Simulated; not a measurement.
# Cd2Cu2F8, PBE: a self-consistent calculation at fixed positions

Program: an electronic-structure code (development build), plane waves with its own PAW datasets. The cell is strained, with displaced atoms. It was generated, and needn't be a real material.

## Input

Lengths are in Å, energies in eV and positions fractional. Keys for the starting density, mixing and convergence are left out.

```yaml
crystal:
  lattice:
    - [0.015795, 5.430418, -0.029736]
    - [5.582824, 0.015795, 0.062999]
    - [2.738297, 2.751905, -5.209223]
  atoms:
    - { symbol: Cd, position: [0.254959, 0.238952, 0.499193] }
    - { symbol: Cd, position: [0.746472, 0.745834, 0.502444] }
    - { symbol: Cu, position: [0.497972, 0.008128, 0.999701] }
    - { symbol: Cu, position: [0.006603, 0.508054, 0.987917] }
    - { symbol: F, position: [0.810221, 0.306587, 0.751476] }
    - { symbol: F, position: [0.310092, 0.445816, 0.75911] }
    - { symbol: F, position: [0.44708, 0.935671, 0.750846] }
    - { symbol: F, position: [0.942826, 0.831525, 0.743778] }
    - { symbol: F, position: [0.690339, 0.555781, 0.257318] }
    - { symbol: F, position: [0.193115, 0.687999, 0.259817] }
    - { symbol: F, position: [0.061316, 0.190354, 0.263119] }
    - { symbol: F, position: [0.561052, 0.048621, 0.254494] }
kpoints:
  mp_grid: { grid: [4, 4, 4], shift: [0.0, 0.0, 0.0] }
magnetization:
  spin_polarized: false
scf:
  occupations: { method: fermi_dirac }
  lower_state_search: "off"
hamiltonian:
  pseudopotentials: { kind: paw }
  xc: pbe
basis:
  ecutwfc: 420
```

## Result

- Free energy: -36225.4286 eV per cell, -3018.7857 eV per atom (its zero depends on the PAW datasets)
- Energy extrapolated to zero smearing: -36225.3016 eV per cell
- Valence electrons: 134
- k-points at the start of the run: 36
- Spin: not polarised

Electrons near each atom are the smooth valence density's integral over a sphere (radii in Å: Cd 1.40, Cu 1.40, F 0.96). The spheres may overlap, only waves up to 11 Å⁻¹ are summed, and the values aren't ionic charges.

| Atom | Electrons |
|---|---|
| Cd 1 | 18.45 |
| Cd 2 | 18.44 |
| Cu 3 | 18.72 |
| Cu 4 | 18.69 |
| F 5 | 6.68 |
| F 6 | 6.70 |
| F 7 | 6.68 |
| F 8 | 6.67 |
| F 9 | 6.67 |
| F 10 | 6.66 |
| F 11 | 6.66 |
| F 12 | 6.68 |

Long-wave Fourier components of the smooth valence density, as its integral over the cell times exp(-iG·r), in electrons:

| h k l | d, Å | Re | Im |
|---|---|---|---|
| 0 0 1 | 5.225 | -1.42 | 1.49 |
| 0 1 0 | 4.971 | 1.50 | 0.23 |
| 0 1 1 | 4.877 | -1.20 | -0.81 |
| 1 0 1 | 4.840 | -0.42 | 0.23 |
| 1 0 0 | 4.797 | -1.03 | -0.79 |
| 1 1 1 | 3.904 | -9.14 | 3.81 |
| 1 -1 0 | 3.881 | -8.36 | -0.97 |
| 1 -1 1 | 3.152 | -57.6 | -0.01 |
| 1 1 0 | 3.139 | -55.9 | 0.50 |
| 1 1 2 | 3.115 | -56.9 | -0.80 |
| 1 -1 -1 | 3.080 | -55.6 | 1.21 |
| 0 1 -1 | 2.986 | -0.80 | 0.13 |
| 1 0 2 | 2.947 | 0.98 | 1.14 |
| 0 1 2 | 2.925 | 1.27 | -3.15 |

This state isn't known to be the ground state.
